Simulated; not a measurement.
# P2Si2Lu, ωPBEh: a self-consistent calculation at fixed positions

Program: an electronic-structure code (development build), plane waves with its own PAW datasets. The cell is a known structure type with other elements put in, then strained and with its atoms displaced. It was generated, and needn't be a real material.

## Input

Lengths are in Å, energies in eV and positions fractional. Keys for the starting density, mixing and convergence are left out.

```yaml
crystal:
  lattice:
    - [-0.055436, 4.23818, -0.09402]
    - [4.214348, -0.055436, 0.0004]
    - [2.078974, 2.204615, -4.967965]
  atoms:
    - { symbol: P, position: [0.75349, 0.258266, 0.498924] }
    - { symbol: P, position: [0.247913, 0.751852, 0.500385] }
    - { symbol: Si, position: [0.3656, 0.391374, 0.245164] }
    - { symbol: Si, position: [0.629812, 0.621276, 0.751479] }
    - { symbol: Lu, position: [0.003513, 0.995146, 0.994827] }
kpoints:
  mp_grid: { grid: [3, 3, 3], shift: [0, 0, 0] }
magnetization:
  spin_polarized: false
scf:
  occupations: { method: fermi_dirac, width: 0.0288 }
hamiltonian:
  pseudopotentials: { kind: paw }
  xc: wpbeh
basis:
  ecutwfc: 420
```

## Result

The hybrid ran on the mesh above. Its free energy and density were then corrected to a 5×5×4 mesh, by adding the change that a PBE run showed between the two meshes.

- Free energy: -17509.5483 eV per cell, -3501.9097 eV per atom (its zero depends on the PAW datasets)
- Valence electrons: 43
- k-points at the start of the run: 14
- Spin: not polarised

Electrons near each atom are the smooth valence density's integral over a sphere (radii in Å: P 1.39, Si 1.40, Lu 1.40). The spheres may overlap, only waves up to 11 Å⁻¹ are summed, and the values aren't ionic charges.

| Atom | Electrons |
|---|---|
| P 1 | 4.67 |
| P 2 | 4.66 |
| Si 3 | 3.54 |
| Si 4 | 3.56 |
| Lu 5 | 22.71 |

Long-wave Fourier components of the smooth valence density, as its integral over the cell times exp(-iG·r), in electrons:

| h k l | d, Å | Re | Im |
|---|---|---|---|
| 0 0 1 | 4.917 | 14.4 | 0.68 |
| 1 0 1 | 3.954 | 16.6 | 0.13 |
| 0 1 1 | 3.874 | 16.9 | 1.30 |
| 0 1 0 | 3.872 | 16.5 | 0.71 |
| 1 0 0 | 3.826 | 16.9 | -0.47 |
| 1 -1 0 | 3.026 | 15.7 | -0.89 |
| 1 1 1 | 2.948 | 15.5 | 0.79 |
| 1 0 2 | 2.651 | 16.7 | 0.71 |
| 1 -1 1 | 2.615 | 18.3 | -0.23 |
| 0 1 2 | 2.588 | 16.3 | 1.47 |
| 0 1 -1 | 2.587 | 16.3 | -0.07 |
| 1 1 2 | 2.565 | 17.8 | 1.06 |
| 1 -1 -1 | 2.542 | 17.4 | -1.26 |
| 1 0 -1 | 2.537 | 16.0 | -0.84 |

This state isn't known to be the ground state.
